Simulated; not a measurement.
# SrZn2As2, a composed functional: a self-consistent calculation at fixed positions

Program: an electronic-structure code (development build), plane waves with its own PAW datasets. The cell is a known structure type with other elements put in, at an estimated volume. It was generated, and needn't be a real material.

## Input

Lengths are in Å, energies in eV and positions fractional. Keys for the starting density, mixing and convergence are left out.

```yaml
crystal:
  lattice:
    - [0.0, 3.965968, 0.0]
    - [3.965968, 0.0, 0.0]
    - [1.982984, 1.982984, -6.247843]
  atoms:
    - { symbol: Sr, position: [0.0, 0.0, 0.0] }
    - { symbol: Zn, position: [0.25, 0.75, 0.5] }
    - { symbol: Zn, position: [0.75, 0.25, 0.5] }
    - { symbol: As, position: [0.36, 0.36, 0.28] }
    - { symbol: As, position: [0.64, 0.64, 0.72] }
kpoints:
  mp_grid: { grid: [5, 5, 3], shift: [0.0, 0.0, 0.0] }
magnetization:
  spin_polarized: false
scf:
  occupations: { method: gaussian, width: 0.0524 }
  lower_state_search: "off"
hamiltonian:
  pseudopotentials: { kind: paw }
  xc: { exchange: r2scan, correlation: pbesol }
basis:
  ecutwfc: 500
```

## Result

- Free energy: -19966.9260 eV per cell, -3993.3852 eV per atom (its zero depends on the PAW datasets)
- Energy extrapolated to zero smearing: -19966.9255 eV per cell
- Valence electrons: 64
- k-points at the start of the run: 24
- Spin: not polarised

Electrons near each atom are the smooth valence density's integral over a sphere (radii in Å: Sr 1.40, Zn 1.40, As 1.40). The spheres may overlap, only waves up to 11 Å⁻¹ are summed, and the values aren't ionic charges.

| Atom | Electrons |
|---|---|
| Sr 1 | 8.05 |
| Zn 2 | 11.58 |
| Zn 3 | 11.58 |
| As 4 | 14.47 |
| As 5 | 14.47 |

Long-wave Fourier components of the smooth valence density, as the integral over the cell of the density times exp(-iG·r), in electrons:

| h k l | d, Å | Re | Im |
|---|---|---|---|
| 0 0 1 | 6.248 | -18.9 | 0.00 |
| 0 1 0 | 3.780 | -9.07 | 0.00 |
| 0 1 1 | 3.780 | -9.07 | 0.00 |
| 1 0 0 | 3.780 | -9.07 | 0.00 |
| 1 0 1 | 3.780 | -9.07 | 0.00 |
| 0 0 2 | 3.124 | 2.63 | 0.00 |
| 0 1 2 | 2.872 | 21.6 | 0.00 |
| 0 1 -1 | 2.872 | 21.6 | 0.00 |
| 1 0 2 | 2.872 | 21.6 | 0.00 |
| 1 0 -1 | 2.872 | 21.6 | 0.00 |
| 1 1 1 | 2.804 | 7.34 | 0.00 |
| 1 -1 0 | 2.804 | 7.34 | 0.00 |
| 1 1 0 | 2.558 | 15.8 | 0.00 |
| 1 1 2 | 2.558 | 15.8 | 0.00 |

This state isn't known to be the ground state.
